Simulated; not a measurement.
# Cl, PBE: a self-consistent calculation at fixed positions

Program: an electronic-structure code (development build), plane waves with its own PAW datasets. The system is an isolated atom, molecule or cluster in a periodic box.

## Input

Lengths are in Å, energies in eV and positions fractional. Keys for the starting density, mixing and convergence are left out.

```yaml
crystal:
  lattice:
    - [6.415086, 0.0, 0.0]
    - [0.0, 7.882571, 0.0]
    - [0.0, 0.0, 5.68228]
  atoms:
    - { symbol: Cl, position: [0.855881, 0.088389, 0.254299] }
kpoints:
  mp_grid: { grid: [1, 1, 1], shift: [0.0, 0.0, 0.0] }
magnetization:
  spin_polarized: false
scf:
  occupations: { method: fermi_dirac }
  lower_state_search: "off"
hamiltonian:
  pseudopotentials: { kind: paw }
  xc: pbe
basis:
  ecutwfc: 420
```

## Result

- Free energy: -1077.9197 eV per cell, -1077.9197 eV per atom (its zero depends on the PAW datasets)
- Energy extrapolated to zero smearing: -1077.7845 eV per cell
- Valence electrons: 7
- k-points at the start of the run: 1
- Spin: not polarised

Electrons near each atom are the smooth valence density's integral over a sphere (radii in Å: Cl 1.28). The spheres may overlap, only waves up to 11 Å⁻¹ are summed, and the values aren't ionic charges.

| Atom | Electrons |
|---|---|
| Cl 1 | 5.82 |

Long-wave Fourier components of the smooth valence density, as its integral over the cell times exp(-iG·r), in electrons:

| h k l | d, Å | Re | Im |
|---|---|---|---|
| 0 1 0 | 7.883 | 5.33 | -3.31 |
| 1 0 0 | 6.415 | 3.67 | 4.67 |
| 0 0 1 | 5.682 | -0.15 | -5.69 |
| 1 1 0 | 4.976 | 5.02 | 1.83 |
| 1 -1 0 | 4.976 | 0.59 | 5.31 |
| 0 1 1 | 4.609 | -2.82 | -4.28 |
| 0 1 -1 | 4.609 | 2.58 | 4.42 |
| 1 0 1 | 4.254 | 3.74 | -3.10 |
| 1 0 -1 | 4.254 | -3.90 | 2.89 |
| 0 2 0 | 3.941 | 2.03 | -4.09 |
| 1 1 1 | 3.743 | 1.39 | -4.15 |
| 1 1 -1 | 3.743 | -1.61 | 4.07 |
| 1 -1 1 | 3.743 | 4.34 | -0.60 |
| 1 -1 -1 | 3.743 | -4.36 | 0.36 |

This state isn't known to be the ground state.
